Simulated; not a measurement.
# K2As2Co2, r2SCAN with spin-orbit coupling: a self-consistent calculation at fixed positions

Program: an electronic-structure code (development build), plane waves with its own PAW datasets. The cell is a known structure type with other elements put in, at an estimated volume. It was generated, and needn't be a real material.

## Input

Lengths are in Å, energies in eV and positions fractional. Keys for the starting density, mixing and convergence are left out.

```yaml
crystal:
  lattice:
    - [3.847393, 0.0, 0.0]
    - [-1.923696, 3.331944, 0.0]
    - [0.0, 0.0, 12.0442]
  atoms:
    - { symbol: K, position: [0.3333, 0.6667, 0.0] }
    - { symbol: K, position: [0.6666, 0.3333, 0.5] }
    - { symbol: As, position: [0.3333, 0.6667, 0.6709] }
    - { symbol: As, position: [0.6666, 0.3333, 0.1709] }
    - { symbol: Co, position: [0.0, 0.0, 0.2742], spin: 3, spin_axis: [0.0, 0.0, 1.0] }
    - { symbol: Co, position: [0.0, 0.0, 0.7742], spin: 3, spin_axis: [0.0, 0.0, 1.0] }
kpoints:
  mp_grid: { grid: [5, 5, 2], shift: [0.0, 0.0, 0.0] }
magnetization:
  noncollinear: true
  spin_orbit: true
scf:
  occupations: { method: cold, width: 0.2496 }
hamiltonian:
  pseudopotentials: { kind: paw_fr }
  xc: r2scan
basis:
  ecutwfc: 500
```

## Result

- Free energy: -23065.2363 eV per cell, -3844.2061 eV per atom (its zero depends on the PAW datasets)
- Energy extrapolated to zero smearing: -23065.2486 eV per cell
- Valence electrons: 82
- k-points at the start of the run: 30
- Spin: spinor wavefunctions
- Total spin moment of the cell: about (0.0, 0.0, 4.1) μB

Electrons near each atom are the smooth valence density's integral over a sphere (radii in Å: K 1.40, As 1.40, Co 1.39). The spheres may overlap, only waves up to 11 Å⁻¹ are summed, and the values aren't ionic charges. The spin moments are the program's own, under a smooth weight round each atom that overlaps its neighbours', so an atom can show some of a neighbour's spin and they needn't add up to the total.

| Atom | Electrons | Spin moment (x, y, z), μB |
|---|---|---|
| K 1 | 7.89 | 0.00, 0.00, -0.01 |
| K 2 | 7.89 | 0.00, 0.00, -0.01 |
| As 3 | 14.09 | 0.00, 0.00, 0.02 |
| As 4 | 14.09 | 0.00, 0.00, 0.02 |
| Co 5 | 16.13 | 0.00, 0.00, 1.97 |
| Co 6 | 16.13 | 0.00, 0.00, 1.97 |

Long-wave Fourier components of the smooth valence density, as its integral over the cell times exp(-iG·r), in electrons:

| h k l | d, Å | Re | Im |
|---|---|---|---|
| 0 0 2 | 6.022 | -29.6 | -13.4 |
| 0 1 0 | 3.332 | 9.95 | 0.00 |
| 1 0 0 | 3.332 | 9.93 | -0.01 |
| 1 -1 0 | 3.332 | 9.93 | -0.01 |
| 0 1 1 | 3.211 | -16.0 | 0.56 |
| 0 1 -1 | 3.211 | 16.0 | 0.56 |
| 1 0 1 | 3.211 | 16.0 | -0.55 |
| 1 0 -1 | 3.211 | -16.0 | -0.56 |
| 1 -1 1 | 3.211 | -16.0 | 0.55 |
| 1 -1 -1 | 3.211 | 16.0 | 0.56 |
| 0 0 4 | 3.011 | 22.4 | 3.98 |
| 0 1 2 | 2.915 | -23.1 | 15.6 |
| 0 1 -2 | 2.915 | -23.1 | -15.6 |
| 1 0 2 | 2.915 | -23.1 | 15.6 |

A later search on this cell and these settings reached a state 2.1 meV per atom lower, so the state above isn't the ground state.
